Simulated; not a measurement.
# Sr4Se4O12, PBE: a self-consistent calculation at fixed positions

Program: an electronic-structure code (development build), plane waves with its own PAW datasets. The cell is a slab in vacuum. It was generated, and needn't be a real material.

## Input

Lengths are in Å, energies in eV and positions fractional. Keys for the starting density, mixing and convergence are left out.

```yaml
crystal:
  lattice:
    - [6.757343, 0.0, 0.0]
    - [-1.321238, -4.336815, 0.0]
    - [0.0, 0.0, 23.157888]
  atoms:
    - { symbol: Sr, position: [0.691779, 0.331182, 0.14655] }
    - { symbol: Sr, position: [0.689762, 0.370466, 0.394882] }
    - { symbol: Sr, position: [0.291067, 0.688723, 0.028926] }
    - { symbol: Sr, position: [0.291406, 0.632691, 0.268573] }
    - { symbol: Se, position: [0.151612, 0.051416, 0.145302] }
    - { symbol: Se, position: [0.127543, 0.049671, 0.391983] }
    - { symbol: Se, position: [0.847258, 0.946473, 0.024476] }
    - { symbol: Se, position: [0.834358, 0.934412, 0.272807] }
    - { symbol: O, position: [0.09558, 0.644424, 0.147785] }
    - { symbol: O, position: [0.09199, 0.663395, 0.394256] }
    - { symbol: O, position: [0.888912, 0.332851, 0.027046] }
    - { symbol: O, position: [0.880194, 0.314035, 0.269979] }
    - { symbol: O, position: [0.32994, 0.159031, 0.206301] }
    - { symbol: O, position: [0.330163, 0.220711, 0.447578] }
    - { symbol: O, position: [0.657201, 0.832349, 0.088461] }
    - { symbol: O, position: [0.648483, 0.780667, 0.328463] }
    - { symbol: O, position: [0.657855, 0.815292, 0.214074] }
    - { symbol: O, position: [0.658736, 0.830018, 0.453027] }
    - { symbol: O, position: [0.335072, 0.160629, 0.092318] }
    - { symbol: O, position: [0.328046, 0.175017, 0.330839] }
kpoints:
  mp_grid: { grid: [3, 4, 1], shift: [0.5, 0.0, 0.0] }
magnetization:
  spin_polarized: false
scf:
  occupations: { method: fermi_dirac }
  lower_state_search: "off"
hamiltonian:
  pseudopotentials: { kind: paw }
  xc: pbe
basis:
  ecutwfc: 420
```

## Result

- Free energy: -42861.3885 eV per cell, -2143.0694 eV per atom (its zero depends on the PAW datasets)
- Energy extrapolated to zero smearing: -42861.1818 eV per cell
- Valence electrons: 176
- k-points at the start of the run: 7
- Spin: not polarised

Electrons near each atom are the smooth valence density's integral over a sphere (radii in Å: Sr 1.40, Se 1.40, O 0.95). The spheres may overlap, only waves up to 11 Å⁻¹ are summed, and the values aren't ionic charges.

| Atom | Electrons |
|---|---|
| Sr 1 | 7.98 |
| Sr 2 | 8.00 |
| Sr 3 | 7.94 |
| Sr 4 | 7.98 |
| Se 5 | 16.22 |
| Se 6 | 15.81 |
| Se 7 | 15.67 |
| Se 8 | 16.48 |
| O 9 | 5.66 |
| O 10 | 5.69 |
| O 11 | 5.71 |
| O 12 | 5.77 |
| O 13 | 5.63 |
| O 14 | 5.45 |
| O 15 | 5.57 |
| O 16 | 5.65 |
| O 17 | 5.67 |
| O 18 | 5.27 |
| O 19 | 5.75 |
| O 20 | 5.56 |

Long-wave Fourier components of the smooth valence density, as its integral over the cell times exp(-iG·r), in electrons:

| h k l | d, Å | Re | Im |
|---|---|---|---|
| 0 0 1 | 23.158 | 17.2 | -114 |
| 0 0 2 | 11.579 | -3.82 | -1.49 |
| 0 0 3 | 7.719 | 17.4 | -35.9 |
| 1 0 0 | 6.464 | 17.8 | 2.18 |
| 1 0 1 | 6.226 | 7.04 | -3.16 |
| 1 0 -1 | 6.226 | 9.46 | 16.9 |
| 0 0 4 | 5.790 | -5.08 | -3.66 |
| 1 0 2 | 5.644 | 0.36 | 1.46 |
| 1 0 -2 | 5.644 | 4.03 | -0.10 |
| 1 0 3 | 4.956 | -2.82 | 10.9 |
| 1 0 -3 | 4.956 | 24.7 | 19.7 |
| 0 0 5 | 4.632 | 16.6 | -16.7 |
| 0 1 0 | 4.337 | 40.2 | 1.66 |
| 1 0 4 | 4.313 | 14.0 | 26.1 |

This state isn't known to be the ground state.
